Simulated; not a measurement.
# Li2Mn2O4, a composed functional: a self-consistent calculation at fixed positions

Program: an electronic-structure code (development build), plane waves with its own PAW datasets. The cell matches entry 1513980 of the Crystallography Open Database, at 1.030 times its volume per atom.

## Input

Lengths are in Å, energies in eV and positions fractional. Keys for the starting density, mixing and convergence are left out.

```yaml
crystal:
  lattice:
    - [2.83337362, 0.0, 0.0]
    - [0.0, 4.59438701, 0.0]
    - [0.0, 0.0, 5.80306421]
  atoms:
    - { symbol: Li, position: [0.25, 0.25, 0.125] }
    - { symbol: Li, position: [0.75, 0.75, 0.875] }
    - { symbol: Mn, position: [0.25, 0.25, 0.643] }
    - { symbol: Mn, position: [0.75, 0.75, 0.357] }
    - { symbol: O, position: [0.25, 0.75, 0.136] }
    - { symbol: O, position: [0.75, 0.25, 0.864] }
    - { symbol: O, position: [0.25, 0.75, 0.6] }
    - { symbol: O, position: [0.75, 0.25, 0.4] }
kpoints:
  mp_grid: { grid: [6, 4, 3], shift: [0.5, 0.0, 0.5] }
magnetization:
  spin_polarized: false
scf:
  occupations: { method: fermi_dirac }
  lower_state_search: "off"
hamiltonian:
  pseudopotentials: { kind: paw }
  xc: { exchange: rpbe, correlation: lyp }
basis:
  ecutwfc: 420
```

## Result

- Free energy: -10501.4100 eV per cell, -1312.6763 eV per atom (its zero depends on the PAW datasets)
- Energy extrapolated to zero smearing: -10501.2118 eV per cell
- Valence electrons: 60
- k-points at the start of the run: 18
- Spin: not polarised

Electrons near each atom are the smooth valence density's integral over a sphere (radii in Å: Li 1.40, Mn 1.40, O 0.95). The spheres may overlap, only waves up to 11 Å⁻¹ are summed, and the values aren't ionic charges.

| Atom | Electrons |
|---|---|
| Li 1 | 3.18 |
| Li 2 | 3.18 |
| Mn 3 | 15.06 |
| Mn 4 | 15.06 |
| O 5 | 5.71 |
| O 6 | 5.71 |
| O 7 | 5.67 |
| O 8 | 5.67 |

Long-wave Fourier components of the smooth valence density, as its integral over the cell times exp(-iG·r), in electrons:

| h k l | d, Å | Re | Im |
|---|---|---|---|
| 0 0 1 | 5.803 | -14.6 | 0.00 |
| 0 1 1 | 3.602 | 16.5 | 0.00 |
| 0 1 -1 | 3.602 | -16.5 | 0.00 |
| 0 0 2 | 2.901 | -3.05 | 0.00 |
| 1 0 1 | 2.546 | 10.7 | 0.00 |
| 1 0 -1 | 2.546 | -10.7 | 0.00 |
| 0 1 2 | 2.453 | -6.00 | 0.00 |
| 0 1 -2 | 2.453 | 6.00 | 0.00 |
| 1 1 0 | 2.412 | -6.03 | 0.00 |
| 1 -1 0 | 2.412 | 6.03 | 0.00 |
| 0 2 0 | 2.297 | -34.7 | 0.00 |
| 1 1 1 | 2.227 | 7.12 | 0.00 |
| 1 1 -1 | 2.227 | 7.12 | 0.00 |
| 1 -1 1 | 2.227 | -7.12 | 0.00 |

This state isn't known to be the ground state.
